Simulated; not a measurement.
# Rh3BLu, PBE0 with spin-orbit coupling: a self-consistent calculation at fixed positions

Program: an electronic-structure code (development build), plane waves with its own PAW datasets. The cell matches entry 1511231 of the Crystallography Open Database, at 0.988 times its volume per atom.

## Input

Lengths are in Å, energies in eV and positions fractional. Keys for the starting density, mixing and convergence are left out.

```yaml
crystal:
  lattice:
    - [4.103966, 0.0, 0.0]
    - [0.0, 4.103966, 0.0]
    - [0.0, 0.0, 4.103966]
  atoms:
    - { symbol: Rh, position: [0.0, 0.5, 0.5] }
    - { symbol: Rh, position: [0.5, 0.0, 0.5] }
    - { symbol: Rh, position: [0.5, 0.5, 0.0] }
    - { symbol: B, position: [0.5, 0.5, 0.5] }
    - { symbol: Lu, position: [0.0, 0.0, 0.0] }
kpoints:
  mp_grid: { grid: [3, 3, 3], shift: [0, 0, 0] }
magnetization:
  noncollinear: true
  spin_orbit: true
scf:
  occupations: { method: fermi_dirac, width: 0.0189 }
hamiltonian:
  pseudopotentials: { kind: paw_fr }
  xc: pbe0
basis:
  ecutwfc: 420
```

## Result

The hybrid ran on the mesh above. Its free energy and density were then corrected to a 5×5×5 mesh, by adding the change that a PBE run showed between the two meshes.

- Free energy: -34101.7816 eV per cell, -6820.3563 eV per atom (its zero depends on the PAW datasets)
- Valence electrons: 79
- k-points at the start of the run: 4
- Spin: spinor wavefunctions, with every site's spin moment under 0.01 μB

Electrons near each atom are the smooth valence density's integral over a sphere (radii in Å: Rh 1.40, B 1.15, Lu 1.40). The spheres may overlap, only waves up to 11 Å⁻¹ are summed, and the values aren't ionic charges.

| Atom | Electrons |
|---|---|
| Rh 1 | 16.63 |
| Rh 2 | 16.63 |
| Rh 3 | 16.63 |
| B 4 | 3.62 |
| Lu 5 | 22.98 |

Long-wave Fourier components of the smooth valence density, as its integral over the cell times exp(-iG·r), in electrons:

| h k l | d, Å | Re | Im |
|---|---|---|---|
| 0 0 1 | 4.104 | 4.88 | 0.00 |
| 0 1 0 | 4.104 | 4.88 | 0.00 |
| 1 0 0 | 4.104 | 4.88 | 0.00 |
| 0 1 1 | 2.902 | 7.66 | 0.00 |
| 0 1 -1 | 2.902 | 7.66 | 0.00 |
| 1 0 1 | 2.902 | 7.66 | 0.00 |
| 1 0 -1 | 2.902 | 7.66 | 0.00 |
| 1 1 0 | 2.902 | 7.66 | 0.00 |
| 1 -1 0 | 2.902 | 7.66 | 0.00 |
| 1 1 1 | 2.369 | 38.9 | 0.00 |
| 1 1 -1 | 2.369 | 38.9 | 0.00 |
| 1 -1 1 | 2.369 | 38.9 | 0.00 |
| 1 -1 -1 | 2.369 | 38.9 | 0.00 |
| 0 0 2 | 2.052 | 34.1 | 0.00 |

A later search on this cell and these settings reached a lower state, so the state above isn't the ground state.
